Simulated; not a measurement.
# TiPbO3, r2SCAN: a self-consistent calculation at fixed positions

Program: an electronic-structure code (development build), plane waves with its own PAW datasets. The cell is strained, with displaced atoms. It was generated, and needn't be a real material.

## Input

Lengths are in Å, energies in eV and positions fractional. Keys for the starting density, mixing and convergence are left out.

```yaml
crystal:
  lattice:
    - [3.734617, 0.078984, -0.052565]
    - [0.078984, 3.986005, -0.025435]
    - [-0.055944, -0.027069, 4.258645]
  atoms:
    - { symbol: Ti, position: [0.99483, 0.002868, 0.034234] }
    - { symbol: Pb, position: [0.506005, 0.500878, 0.505808] }
    - { symbol: O, position: [0.999219, 0.005402, 0.607152] }
    - { symbol: O, position: [0.500326, 0.002903, 0.115937] }
    - { symbol: O, position: [0.994474, 0.497507, 0.108559] }
kpoints:
  mp_grid: { grid: [5, 5, 4], shift: [0.0, 0.0, 0.5] }
magnetization:
  spin_polarized: true
scf:
  occupations: { method: methfessel_paxton, width: 0.0119 }
hamiltonian:
  pseudopotentials: { kind: paw }
  xc: r2scan
basis:
  ecutwfc: 500
```

## Result

- Free energy: -16135.7394 eV per cell, -3227.1479 eV per atom (its zero depends on the PAW datasets)
- Energy extrapolated to zero smearing: -16135.7394 eV per cell
- Valence electrons: 44
- k-points at the start of the run: 50
- Spin: collinear, with every site's spin moment under 0.01 μB

Electrons near each atom are the smooth valence density's integral over a sphere (radii in Å: Ti 1.40, Pb 1.40, O 0.95). The spheres may overlap, only waves up to 11 Å⁻¹ are summed, and the values aren't ionic charges.

| Atom | Electrons |
|---|---|
| Ti 1 | 11.98 |
| Pb 2 | 11.81 |
| O 3 | 5.70 |
| O 4 | 5.79 |
| O 5 | 5.72 |

Long-wave Fourier components of the smooth valence density, as the integral over the cell of the density times exp(-iG·r), in electrons:

| h k l | d, Å | Re | Im |
|---|---|---|---|
| 0 0 1 | 4.257 | 2.81 | -5.03 |
| 0 1 0 | 3.983 | 4.33 | -0.46 |
| 1 0 0 | 3.731 | 4.31 | 0.82 |
| 0 1 -1 | 2.926 | 10.5 | -1.02 |
| 0 1 1 | 2.892 | 10.3 | 0.68 |
| 1 0 -1 | 2.844 | 10.3 | -1.10 |
| 1 1 0 | 2.780 | 9.26 | -0.46 |
| 1 0 1 | 2.769 | 10.3 | 1.20 |
| 1 -1 0 | 2.670 | 8.86 | 0.14 |
| 1 1 -1 | 2.358 | -8.57 | -5.87 |
| 1 1 1 | 2.298 | -8.22 | 6.32 |
| 1 -1 -1 | 2.273 | -8.02 | -5.70 |
| 1 -1 1 | 2.250 | -8.10 | 6.11 |
| 0 0 2 | 2.129 | 11.2 | -12.3 |

This state isn't known to be the ground state.
